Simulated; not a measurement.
# YKSe2, PBE: a self-consistent calculation at fixed positions

Program: an electronic-structure code (development build), plane waves with its own PAW datasets. The cell is a known structure type with other elements put in, at an estimated volume. It was generated, and needn't be a real material.

## Input

Lengths are in Å, energies in eV and positions fractional. Keys for the starting density, mixing and convergence are left out.

```yaml
crystal:
  lattice:
    - [4.086369, 0.0, 0.0]
    - [-2.043185, 3.538902, 0.0]
    - [0.0, -2.359265, 7.412153]
  atoms:
    - { symbol: "Y", position: [0.5, 0.0, 0.5] }
    - { symbol: K, position: [0.0, 0.0, 0.0] }
    - { symbol: Se, position: [0.23444, 0.46888, 0.70332] }
    - { symbol: Se, position: [0.76556, 0.53112, 0.29668] }
kpoints:
  mp_grid: { grid: [5, 5, 3], shift: [0.0, 0.5, 0.5] }
magnetization:
  spin_polarized: false
scf:
  occupations: { method: fermi_dirac }
  lower_state_search: "off"
hamiltonian:
  pseudopotentials: { kind: paw }
  xc: pbe
basis:
  ecutwfc: 420
```

## Result

- Free energy: -16331.5657 eV per cell, -4082.8914 eV per atom (its zero depends on the PAW datasets)
- Energy extrapolated to zero smearing: -16331.5657 eV per cell
- Valence electrons: 52
- k-points at the start of the run: 24
- Spin: not polarised

Electrons near each atom are the smooth valence density's integral over a sphere (radii in Å: Y 1.40, K 1.40, Se 1.40). The spheres may overlap, only waves up to 11 Å⁻¹ are summed, and the values aren't ionic charges.

| Atom | Electrons |
|---|---|
| Y 1 | 8.87 |
| K 2 | 7.91 |
| Se 3 | 15.19 |
| Se 4 | 15.19 |

Long-wave Fourier components of the smooth valence density, as its integral over the cell times exp(-iG·r), in electrons:

| h k l | d, Å | Re | Im |
|---|---|---|---|
| 0 0 1 | 7.412 | -10.1 | 0.00 |
| 0 0 2 | 3.706 | -8.25 | 0.00 |
| 0 1 -1 | 3.495 | 1.99 | 0.00 |
| 1 0 0 | 3.495 | 1.99 | 0.00 |
| 1 -1 0 | 3.495 | 1.99 | 0.00 |
| 1 0 -1 | 3.372 | -11.6 | 0.00 |
| 0 1 0 | 3.372 | -11.6 | 0.00 |
| 1 -1 1 | 3.372 | -11.6 | 0.00 |
| 1 0 1 | 2.985 | 30.4 | 0.00 |
| 0 1 -2 | 2.985 | 30.4 | 0.00 |
| 1 -1 -1 | 2.985 | 30.4 | 0.00 |
| 0 1 1 | 2.769 | 9.64 | 0.00 |
| 1 0 -2 | 2.769 | 9.65 | 0.00 |
| 1 -1 2 | 2.769 | 9.65 | 0.00 |

This state isn't known to be the ground state.
